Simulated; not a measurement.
# Ni4Sn2Li2, r2SCAN: a self-consistent calculation at fixed positions

Program: an electronic-structure code (development build), plane waves with its own PAW datasets. The cell is a crystal's, with a point defect. It was generated, and needn't be a real material.

## Input

Lengths are in Å, energies in eV and positions fractional. Keys for the starting density, mixing and convergence are left out.

```yaml
crystal:
  lattice:
    - [-3.209742, 0.143196, 3.136442]
    - [2.965798, -0.061611, 2.892498]
    - [-0.204807, 5.976653, 0.081585]
  atoms:
    - { symbol: Ni, position: [0.993032, 0.556974, 0.262546] }
    - { symbol: Ni, position: [0.451454, 0.018711, 0.715138] }
    - { symbol: Ni, position: [0.010067, 0.467587, 0.742466] }
    - { symbol: Sn, position: [0.514451, 0.98916, 0.229613] }
    - { symbol: Li, position: [0.020336, 0.055834, 0.547152] }
    - { symbol: Li, position: [0.485239, 0.5389, 0.995107] }
    - { symbol: Sn, position: [0.026492, 0.032889, 0.998276] }
    - { symbol: Ni, position: [0.448499, 0.520411, 0.50444] }
kpoints:
  mp_grid: { grid: [4, 4, 3], shift: [0.5, 0.5, 0.0] }
magnetization:
  spin_polarized: false
scf:
  occupations: { method: cold, width: 0.0111 }
  lower_state_search: "off"
hamiltonian:
  pseudopotentials: { kind: paw }
  xc: r2scan
basis:
  ecutwfc: 500
```

## Result

- Free energy: -35866.6998 eV per cell, -4483.3375 eV per atom (its zero depends on the PAW datasets)
- Energy extrapolated to zero smearing: -35866.6997 eV per cell
- Valence electrons: 106
- k-points at the start of the run: 24
- Spin: not polarised

Electrons near each atom are the smooth valence density's integral over a sphere (radii in Å: Ni 1.38, Sn 1.40, Li 1.40). The spheres may overlap, only waves up to 11 Å⁻¹ are summed, and the values aren't ionic charges.

| Atom | Electrons |
|---|---|
| Ni 1 | 17.58 |
| Ni 2 | 17.66 |
| Ni 3 | 17.68 |
| Sn 4 | 12.52 |
| Li 5 | 3.46 |
| Li 6 | 3.19 |
| Sn 7 | 12.68 |
| Ni 8 | 17.70 |

Long-wave Fourier components of the smooth valence density, as its integral over the cell times exp(-iG·r), in electrons:

| h k l | d, Å | Re | Im |
|---|---|---|---|
| 0 0 1 | 5.965 | -8.89 | 5.97 |
| 1 0 0 | 4.479 | 1.42 | -11.4 |
| 0 1 0 | 4.140 | -9.49 | 0.80 |
| 1 0 1 | 3.700 | 26.5 | 0.16 |
| 1 0 -1 | 3.475 | 12.0 | 8.45 |
| 0 1 -1 | 3.447 | 8.75 | -7.00 |
| 0 1 1 | 3.357 | 29.4 | 2.34 |
| 1 -1 0 | 3.075 | -22.4 | 1.33 |
| 1 1 0 | 3.007 | -23.6 | -1.58 |
| 0 0 2 | 2.983 | -22.1 | -8.54 |
| 1 -1 1 | 2.810 | -3.45 | -7.46 |
| 1 1 1 | 2.710 | 6.47 | -9.00 |
| 1 -1 -1 | 2.663 | 1.30 | 0.34 |
| 1 1 -1 | 2.660 | -10.7 | 0.35 |

This state isn't known to be the ground state.
